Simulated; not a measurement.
# WBa2ZnO6, LDA: a self-consistent calculation at fixed positions

Program: an electronic-structure code (development build), plane waves with its own PAW datasets. The cell matches entry 1537302 of the Crystallography Open Database, at 1.000 times its volume per atom.

## Input

Lengths are in Å, energies in eV and positions fractional. Keys for the starting density, mixing and convergence are left out.

```yaml
crystal:
  lattice:
    - [0.0, 4.0590864, 4.0590864]
    - [4.0590864, 0.0, 4.0590864]
    - [4.0590864, 4.0590864, 0.0]
  atoms:
    - { symbol: W, position: [0.0, 0.0, 0.0] }
    - { symbol: Ba, position: [0.25, 0.25, 0.25] }
    - { symbol: Ba, position: [0.75, 0.75, 0.75] }
    - { symbol: Zn, position: [0.5, 0.5, 0.5] }
    - { symbol: O, position: [0.776, 0.224, 0.224] }
    - { symbol: O, position: [0.224, 0.776, 0.224] }
    - { symbol: O, position: [0.224, 0.776, 0.776] }
    - { symbol: O, position: [0.776, 0.224, 0.776] }
    - { symbol: O, position: [0.224, 0.224, 0.776] }
    - { symbol: O, position: [0.776, 0.776, 0.224] }
kpoints:
  mp_grid: { grid: [4, 4, 4], shift: [0.0, 0.0, 0.0] }
magnetization:
  spin_polarized: false
scf:
  occupations: { method: fermi_dirac }
  lower_state_search: "off"
hamiltonian:
  pseudopotentials: { kind: paw }
  xc: lda
basis:
  ecutwfc: 420
```

## Result

- Free energy: -28275.9293 eV per cell, -2827.5929 eV per atom (its zero depends on the PAW datasets)
- Energy extrapolated to zero smearing: -28275.9293 eV per cell
- Valence electrons: 82
- k-points at the start of the run: 8
- Spin: not polarised

Electrons near each atom are the smooth valence density's integral over a sphere (radii in Å: W 1.40, Ba 1.40, Zn 1.40, O 0.95). The spheres may overlap, only waves up to 11 Å⁻¹ are summed, and the values aren't ionic charges.

| Atom | Electrons |
|---|---|
| W 1 | 14.87 |
| Ba 2 | 7.40 |
| Ba 3 | 7.40 |
| Zn 4 | 11.10 |
| O 5 | 5.78 |
| O 6 | 5.78 |
| O 7 | 5.78 |
| O 8 | 5.78 |
| O 9 | 5.78 |
| O 10 | 5.78 |

Long-wave Fourier components of the smooth valence density, as its integral over the cell times exp(-iG·r), in electrons:

| h k l | d, Å | Re | Im |
|---|---|---|---|
| 0 0 1 | 4.687 | 5.45 | 0.00 |
| 0 1 0 | 4.687 | 5.45 | 0.00 |
| 1 0 0 | 4.687 | 5.45 | 0.00 |
| 1 1 1 | 4.687 | 5.45 | 0.00 |
| 0 1 1 | 4.059 | 19.2 | 0.00 |
| 1 0 1 | 4.059 | 19.2 | 0.00 |
| 1 1 0 | 4.059 | 19.2 | 0.00 |
| 0 1 -1 | 2.870 | 13.4 | 0.00 |
| 1 0 -1 | 2.870 | 13.4 | 0.00 |
| 1 1 2 | 2.870 | 13.4 | 0.00 |
| 1 2 1 | 2.870 | 13.4 | 0.00 |
| 1 -1 0 | 2.870 | 13.4 | 0.00 |
| 2 1 1 | 2.870 | 13.4 | 0.00 |
| 0 1 2 | 2.448 | -3.06 | 0.00 |

This state isn't known to be the ground state.
